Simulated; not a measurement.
# Mn2, PBE: a self-consistent calculation at fixed positions

Program: an electronic-structure code (development build), plane waves with its own PAW datasets. The cell is a known structure type with other elements put in, at an estimated volume. It was generated, and needn't be a real material.

## Input

Lengths are in Å, energies in eV and positions fractional. Keys for the starting density, mixing and convergence are left out.

```yaml
crystal:
  lattice:
    - [2.75108155, 0.0, 0.0]
    - [-1.37554078, 2.38250651, 0.0]
    - [0.0, 0.0, 4.45675212]
  atoms:
    - { symbol: Mn, position: [0.333333333, 0.666666667, 0.25], spin: 2.98, spin_axis: [-0.75847, 0.6517, 0.00103] }
    - { symbol: Mn, position: [0.666666667, 0.333333333, 0.75], spin: 2.98, spin_axis: [0.65153, 0.75831, -0.02173] }
kpoints:
  mp_grid: { grid: [7, 7, 4], shift: [0.0, 0.0, 0.0] }
magnetization:
  noncollinear: true
  spin_orbit: false
scf:
  occupations: { method: fermi_dirac, width: 0.1317 }
hamiltonian:
  pseudopotentials: { kind: paw }
  xc: pbe
basis:
  ecutwfc: 420
```

## Result

The moments were held by a constraint that the input above leaves out: spin_locking {"lock_directions": true}.

- Free energy: -7796.7537 eV per cell, -3898.3768 eV per atom (its zero depends on the PAW datasets)
- Energy extrapolated to zero smearing: -7796.6549 eV per cell
- Valence electrons: 30
- k-points at the start of the run: 24
- Spin: spinor wavefunctions
- Total spin moment of the cell: about (-0.3, 4.4, -0.1) μB

Electrons near each atom are the smooth valence density's integral over a sphere (radii in Å: Mn 1.40). The spheres may overlap, only waves up to 11 Å⁻¹ are summed, and the values aren't ionic charges. The spin moments are the program's own, under a smooth weight round each atom that overlaps its neighbours', so an atom can show some of a neighbour's spin and they needn't add up to the total.

| Atom | Electrons | Spin moment (x, y, z), μB |
|---|---|---|
| Mn 1 | 14.37 | -2.16, 1.89, 0.00 |
| Mn 2 | 14.37 | 1.85, 2.19, -0.06 |

Long-wave Fourier components of the smooth valence density, as its integral over the cell times exp(-iG·r), in electrons:

| h k l | d, Å | Re | Im |
|---|---|---|---|
| 1 0 0 | 2.382 | -8.79 | 0.00 |
| 0 1 0 | 2.382 | -8.79 | 0.00 |
| 1 -1 0 | 2.382 | -8.79 | 0.00 |
| 0 0 2 | 2.228 | -16.6 | 0.00 |
| 1 0 1 | 2.101 | -13.6 | 0.00 |
| 1 0 -1 | 2.101 | 13.6 | 0.00 |
| 0 1 1 | 2.101 | 13.6 | 0.00 |
| 0 1 -1 | 2.101 | -13.6 | 0.00 |
| 1 -1 1 | 2.101 | 13.6 | 0.00 |
| 1 -1 -1 | 2.101 | -13.6 | 0.00 |
| 0 1 2 | 1.627 | 5.93 | 0.00 |
| 0 1 -2 | 1.627 | 5.93 | 0.00 |
| 1 0 2 | 1.627 | 5.93 | 0.00 |
| 1 0 -2 | 1.627 | 5.93 | 0.00 |
